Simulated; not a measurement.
# Ru3B2Ce, a composed functional: a self-consistent calculation at fixed positions

Program: an electronic-structure code (development build), plane waves with its own PAW datasets. The cell is strained, with displaced atoms. It was generated, and needn't be a real material.

## Input

Lengths are in Å, energies in eV and positions fractional. Keys for the starting density, mixing and convergence are left out.

```yaml
crystal:
  lattice:
    - [5.43517042, 0.01000696, 0.01927084]
    - [-2.70891894, 4.68433509, 0.01752447]
    - [0.01042864, 0.01697167, 2.95059702]
  atoms:
    - { symbol: Ru, position: [0.475626, 0.98457532, 0.47451001] }
    - { symbol: Ru, position: [0.51345632, 0.50929403, 0.51089772] }
    - { symbol: Ru, position: [0.01474041, 0.49717652, 0.51208878] }
    - { symbol: B, position: [0.33192386, 0.64717265, 0.00249656] }
    - { symbol: B, position: [0.67035544, 0.32986585, 0.99964125] }
    - { symbol: Ce, position: [0.03145935, 0.99453012, 0.03606367] }
kpoints:
  mp_grid: { grid: [2, 2, 4], shift: [0, 0, 0] }
magnetization:
  spin_polarized: false
scf:
  occupations: { method: fermi_dirac, width: 0.0128 }
hamiltonian:
  pseudopotentials: { kind: paw }
  xc: { exchange: pbesol, correlation: pbesol, exx: { coeff: 0.054 } }
basis:
  ecutwfc: 420
```

## Result

The hybrid ran on the mesh above. Its free energy and density were then corrected to a 4×4×6 mesh, by adding the change that a PBEsol run showed between the two meshes.

- Free energy: -24260.8930 eV per cell, -4043.4822 eV per atom (its zero depends on the PAW datasets)
- Valence electrons: 66
- k-points at the start of the run: 12
- Spin: not polarised

Electrons near each atom are the smooth valence density's integral over a sphere (radii in Å: Ru 1.40, B 1.15, Ce 1.40). The spheres may overlap, only waves up to 11 Å⁻¹ are summed, and the values aren't ionic charges.

| Atom | Electrons |
|---|---|
| Ru 1 | 15.71 |
| Ru 2 | 15.75 |
| Ru 3 | 15.75 |
| B 4 | 3.45 |
| B 5 | 3.21 |
| Ce 6 | 9.59 |

Long-wave Fourier components of the smooth valence density, as its integral over the cell times exp(-iG·r), in electrons:

| h k l | d, Å | Re | Im |
|---|---|---|---|
| 1 0 0 | 4.710 | -7.13 | -3.65 |
| 1 -1 0 | 4.695 | -7.16 | -1.32 |
| 0 1 0 | 4.689 | -7.41 | 1.88 |
| 0 0 1 | 2.950 | -21.3 | -1.17 |
| 2 -1 0 | 2.717 | -3.18 | 2.79 |
| 1 1 0 | 2.714 | -2.72 | -3.21 |
| 1 -2 0 | 2.706 | -3.11 | -2.38 |
| 1 0 1 | 2.514 | 9.47 | 1.33 |
| 0 1 1 | 2.510 | 10.2 | -4.21 |
| 1 -1 1 | 2.498 | 9.49 | -0.27 |
| 1 -1 -1 | 2.498 | 10.0 | -1.37 |
| 1 0 -1 | 2.487 | 10.0 | 0.04 |
| 0 1 -1 | 2.484 | 9.72 | 2.06 |
| 2 0 0 | 2.355 | 22.9 | -1.36 |

This state isn't known to be the ground state.
